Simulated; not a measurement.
# S4Mo2Nb2, r2SCAN with spin-orbit coupling: a self-consistent calculation at fixed positions

Program: an electronic-structure code (development build), plane waves with its own PAW datasets. The cell is a known structure type with other elements put in, at an estimated volume. It was generated, and needn't be a real material.

## Input

Lengths are in Å, energies in eV and positions fractional. Keys for the starting density, mixing and convergence are left out.

```yaml
crystal:
  lattice:
    - [1.525275, 2.641849, 0.0]
    - [-1.525275, 2.641849, 0.0]
    - [0.0, 0.0, 14.792202]
  atoms:
    - { symbol: S, position: [0.3333, 0.3334, 0.153] }
    - { symbol: S, position: [0.6666, 0.6667, 0.653] }
    - { symbol: S, position: [0.3333, 0.3334, 0.347] }
    - { symbol: S, position: [0.6667, 0.6667, 0.847] }
    - { symbol: Mo, position: [0.0, 0.0, 0.0] }
    - { symbol: Mo, position: [0.0, 0.0, 0.5] }
    - { symbol: Nb, position: [0.0, 0.0, 0.25] }
    - { symbol: Nb, position: [0.0, 0.0, 0.75] }
kpoints:
  mp_grid: { grid: [7, 7, 2], shift: [0.0, 0.0, 0.0] }
magnetization:
  noncollinear: true
  spin_orbit: true
scf:
  occupations: { method: fermi_dirac }
hamiltonian:
  pseudopotentials: { kind: paw_fr }
  xc: r2scan
basis:
  ecutwfc: 500
```

## Result

- Free energy: -22661.6591 eV per cell, -2832.7074 eV per atom (its zero depends on the PAW datasets)
- Energy extrapolated to zero smearing: -22661.5521 eV per cell
- Valence electrons: 78
- k-points at the start of the run: 32
- Spin: spinor wavefunctions, with every site's spin moment under 0.01 μB

Electrons near each atom are the smooth valence density's integral over a sphere (radii in Å: S 1.32, Mo 1.40, Nb 1.40). The spheres may overlap, only waves up to 11 Å⁻¹ are summed, and the values aren't ionic charges.

| Atom | Electrons |
|---|---|
| S 1 | 5.96 |
| S 2 | 5.96 |
| S 3 | 5.96 |
| S 4 | 5.96 |
| Mo 5 | 12.32 |
| Mo 6 | 12.32 |
| Nb 7 | 12.50 |
| Nb 8 | 12.50 |

Long-wave Fourier components of the smooth valence density, as its integral over the cell times exp(-iG·r), in electrons:

| h k l | d, Å | Re | Im |
|---|---|---|---|
| 0 0 2 | 7.396 | -5.20 | 0.00 |
| 0 0 4 | 3.698 | 24.9 | 0.00 |
| 0 1 0 | 2.642 | 20.7 | 0.00 |
| 1 0 0 | 2.642 | 20.7 | 0.00 |
| 1 1 0 | 2.642 | 20.7 | 0.00 |
| 0 1 1 | 2.601 | -5.61 | 0.00 |
| 0 1 -1 | 2.601 | 5.61 | 0.00 |
| 1 0 1 | 2.601 | -5.61 | 0.00 |
| 1 0 -1 | 2.601 | 5.62 | 0.00 |
| 1 1 1 | 2.601 | 5.61 | 0.00 |
| 1 1 -1 | 2.601 | -5.62 | 0.00 |
| 0 1 2 | 2.488 | 2.58 | 0.00 |
| 0 1 -2 | 2.488 | 2.58 | 0.00 |
| 1 0 2 | 2.488 | 2.58 | 0.00 |

A later search on this cell and these settings reached a state 22 meV per atom lower, so the state above isn't the ground state.
